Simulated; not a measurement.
# Nb2Zn2S2, r2SCAN +U: a self-consistent calculation at fixed positions

Program: an electronic-structure code (development build), plane waves with its own PAW datasets. The cell is a known structure type with other elements put in, at an estimated volume. It was generated, and needn't be a real material.

## Input

Lengths are in Å, energies in eV and positions fractional. Keys for the starting density, mixing and convergence are left out.

```yaml
crystal:
  lattice:
    - [0.0, 0.0, 4.597808]
    - [3.345453, 0.0, 0.0]
    - [1.672726, 5.780102, -2.298904]
  atoms:
    - { symbol: Nb, position: [0.6232, 0.8768, 0.2464], spin: 1.0 }
    - { symbol: Nb, position: [0.3768, 0.1232, 0.7536], spin: -1.0 }
    - { symbol: Zn, position: [0.235, 0.5, 0.0] }
    - { symbol: Zn, position: [0.765, 0.5, 0.0] }
    - { symbol: S, position: [0.212, 0.788, 0.424] }
    - { symbol: S, position: [0.788, 0.212, 0.576] }
kpoints:
  mp_grid: { grid: [4, 6, 3], shift: [0.0, 0.0, 0.0] }
magnetization:
  spin_polarized: true
scf:
  occupations: { method: fermi_dirac }
hamiltonian:
  pseudopotentials: { kind: paw }
  xc: r2scan
  hubbard:
    projectors: all-electron-ortho-atomic
    sites: [{ species: Nb, l: d, u_eff: 1.24 }]
    double_counting: amf
basis:
  ecutwfc: 500
```

## Result

- Free energy: -17590.4699 eV per cell, -2931.7450 eV per atom (its zero depends on the PAW datasets)
- Energy extrapolated to zero smearing: -17590.4131 eV per cell
- Valence electrons: 62
- k-points at the start of the run: 38
- Spin: collinear
- Total spin moment of the cell: about -0.7 μB

Electrons near each atom are the smooth valence density's integral over a sphere (radii in Å: Nb 1.40, Zn 1.40, S 1.32). The spheres may overlap, only waves up to 11 Å⁻¹ are summed, and the values aren't ionic charges. The spin moments are the program's own, from other spheres that don't overlap.

| Atom | Electrons | Spin moment, μB |
|---|---|---|
| Nb 1 | 11.67 | -0.19 |
| Nb 2 | 11.67 | -0.19 |
| Zn 3 | 12.01 | -0.01 |
| Zn 4 | 12.01 | -0.01 |
| S 5 | 5.60 | -0.01 |
| S 6 | 5.60 | -0.01 |

Long-wave Fourier components of the smooth valence density, as its integral over the cell times exp(-iG·r), in electrons:

| h k l | d, Å | Re | Im |
|---|---|---|---|
| 0 0 1 | 5.780 | 13.4 | 0.00 |
| 1 0 0 | 4.272 | -9.47 | 0.00 |
| 1 0 -1 | 4.272 | -9.47 | 0.00 |
| 0 1 1 | 3.214 | -5.64 | 0.00 |
| 0 1 0 | 3.214 | -5.65 | 0.00 |
| 1 0 1 | 2.953 | 7.21 | 0.00 |
| 1 0 -2 | 2.953 | 7.21 | 0.00 |
| 0 0 2 | 2.890 | 6.58 | 0.00 |
| 1 1 0 | 2.705 | -9.15 | 0.00 |
| 1 -1 -1 | 2.705 | -9.15 | 0.00 |
| 0 1 2 | 2.526 | -24.9 | 0.00 |
| 0 1 -1 | 2.526 | -24.9 | 0.00 |
| 1 1 1 | 2.450 | -4.65 | 0.00 |
| 1 1 -1 | 2.450 | -4.65 | 0.00 |

This state isn't known to be the ground state.
